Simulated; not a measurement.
# B2Pt6Na2, PBE0: a self-consistent calculation at fixed positions

Program: an electronic-structure code (development build), plane waves with its own PAW datasets. The cell matches entry 1511249 of the Crystallography Open Database, at 0.970 times its volume per atom.

## Input

Lengths are in Å, energies in eV and positions fractional. Keys for the starting density, mixing and convergence are left out.

```yaml
crystal:
  lattice:
    - [2.745546, 4.755422, 0.0]
    - [-2.745546, 4.755422, 0.0]
    - [0.0, 0.0, 5.448526]
  atoms:
    - { symbol: B, position: [0.3333, 0.3334, 0.5] }
    - { symbol: B, position: [0.6666, 0.6667, 0.5] }
    - { symbol: Pt, position: [0.5, 0.5, 0.2422] }
    - { symbol: Pt, position: [0.5, 0.0, 0.2422] }
    - { symbol: Pt, position: [0.0, 0.5, 0.2422] }
    - { symbol: Pt, position: [0.0, 0.5, 0.7578] }
    - { symbol: Pt, position: [0.5, 0.0, 0.7578] }
    - { symbol: Pt, position: [0.5, 0.5, 0.7578] }
    - { symbol: Na, position: [0.0, 0.0, 0.0] }
    - { symbol: Na, position: [0.0, 0.0, 0.5] }
kpoints:
  mp_grid: { grid: [2, 2, 2], shift: [0, 0, 0] }
magnetization:
  spin_polarized: false
scf:
  occupations: { method: fermi_dirac }
hamiltonian:
  pseudopotentials: { kind: paw }
  xc: pbe0
basis:
  ecutwfc: 420
```

## Result

The hybrid ran on the mesh above. Its free energy and density were then corrected to a 4×4×4 mesh, by adding the change that a PBE run showed between the two meshes.

- Free energy: -78425.0846 eV per cell, -7842.5085 eV per atom (its zero depends on the PAW datasets)
- Valence electrons: 132
- k-points at the start of the run: 6
- Spin: not polarised

Electrons near each atom are the smooth valence density's integral over a sphere (radii in Å: B 1.15, Pt 1.40, Na 1.40). The spheres may overlap, only waves up to 11 Å⁻¹ are summed, and the values aren't ionic charges.

| Atom | Electrons |
|---|---|
| B 1 | 3.47 |
| B 2 | 3.47 |
| Pt 3 | 17.30 |
| Pt 4 | 17.30 |
| Pt 5 | 17.30 |
| Pt 6 | 17.30 |
| Pt 7 | 17.30 |
| Pt 8 | 17.30 |
| Na 9 | 8.47 |
| Na 10 | 8.42 |

Long-wave Fourier components of the smooth valence density, as its integral over the cell times exp(-iG·r), in electrons:

| h k l | d, Å | Re | Im |
|---|---|---|---|
| 0 0 1 | 5.449 | -0.13 | 0.00 |
| 0 1 0 | 4.755 | -15.8 | 0.00 |
| 1 0 0 | 4.755 | -15.8 | 0.00 |
| 1 1 0 | 4.755 | -15.8 | 0.00 |
| 0 1 1 | 3.583 | 0.51 | 0.00 |
| 0 1 -1 | 3.583 | 0.51 | 0.00 |
| 1 0 1 | 3.583 | 0.51 | 0.00 |
| 1 0 -1 | 3.583 | 0.51 | 0.00 |
| 1 1 1 | 3.583 | 0.51 | 0.00 |
| 1 1 -1 | 3.583 | 0.51 | 0.00 |
| 1 -1 0 | 2.745 | -5.02 | 0.00 |
| 1 2 0 | 2.745 | -5.05 | 0.00 |
| 2 1 0 | 2.745 | -5.05 | 0.00 |
| 0 0 2 | 2.724 | -43.7 | 0.00 |

This state isn't known to be the ground state.
